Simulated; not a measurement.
# Bi2O3Pb2Sr2, a composed functional: a self-consistent calculation at fixed positions

Program: an electronic-structure code (development build), plane waves with its own PAW datasets. The cell is a crystal's, with a point defect. It was generated, and needn't be a real material.

## Input

Lengths are in Å, energies in eV and positions fractional. Keys for the starting density, mixing and convergence are left out.

```yaml
crystal:
  lattice:
    - [5.641199, -0.007216, 0.025283]
    - [2.828622, -6.26997, -0.069177]
    - [-0.02475, -0.072041, -5.715691]
  atoms:
    - { symbol: Bi, position: [0.084518, 0.844007, 0.755988] }
    - { symbol: Bi, position: [0.930913, 0.162339, 0.24408] }
    - { symbol: O, position: [0.254293, 0.999724, 0.995679] }
    - { symbol: O, position: [0.748027, 0.999618, 0.49118] }
    - { symbol: O, position: [0.750594, 0.001695, 0.008723] }
    - { symbol: Pb, position: [0.747658, 0.508698, 0.749006] }
    - { symbol: Pb, position: [0.261555, 0.484494, 0.268834] }
    - { symbol: Sr, position: [0.382686, 0.206438, 0.757728] }
    - { symbol: Sr, position: [0.60806, 0.787438, 0.250879] }
kpoints:
  mp_grid: { grid: [4, 3, 3], shift: [0.0, 0.5, 0.0] }
magnetization:
  spin_polarized: false
scf:
  occupations: { method: cold, width: 0.1703 }
  lower_state_search: "off"
hamiltonian:
  pseudopotentials: { kind: paw }
  xc: { exchange: { b88: 0.11, rpw86: 0.89 }, correlation: lda }
basis:
  ecutwfc: 420
```

## Result

- Free energy: -58304.3840 eV per cell, -6478.2649 eV per atom (its zero depends on the PAW datasets)
- Energy extrapolated to zero smearing: -58304.3864 eV per cell
- Valence electrons: 96
- k-points at the start of the run: 19
- Spin: not polarised

Electrons near each atom are the smooth valence density's integral over a sphere (radii in Å: Bi 1.40, O 0.95, Pb 1.40, Sr 1.40). The spheres may overlap, only waves up to 11 Å⁻¹ are summed, and the values aren't ionic charges.

| Atom | Electrons |
|---|---|
| Bi 1 | 12.81 |
| Bi 2 | 12.81 |
| O 3 | 5.77 |
| O 4 | 5.70 |
| O 5 | 5.72 |
| Pb 6 | 12.10 |
| Pb 7 | 12.09 |
| Sr 8 | 8.21 |
| Sr 9 | 8.20 |

Long-wave Fourier components of the smooth valence density, as its integral over the cell times exp(-iG·r), in electrons:

| h k l | d, Å | Re | Im |
|---|---|---|---|
| 0 1 0 | 6.265 | 11.1 | -0.73 |
| 0 0 1 | 5.714 | 5.44 | -0.40 |
| 1 1 0 | 5.149 | 7.28 | 3.62 |
| 1 0 0 | 5.138 | 8.27 | 4.30 |
| 0 1 1 | 4.277 | 0.35 | -0.25 |
| 0 1 -1 | 4.169 | 13.6 | -0.31 |
| 1 0 -1 | 3.857 | 1.33 | -4.68 |
| 1 1 1 | 3.830 | 3.10 | -5.85 |
| 1 1 -1 | 3.821 | -2.35 | -6.21 |
| 1 0 1 | 3.786 | -0.55 | -3.98 |
| 1 2 0 | 3.361 | 6.10 | 5.17 |
| 1 -1 0 | 3.352 | 7.73 | 4.88 |
| 0 2 0 | 3.132 | 14.1 | 0.54 |
| 1 -1 -1 | 2.925 | -38.7 | -4.42 |

This state isn't known to be the ground state.
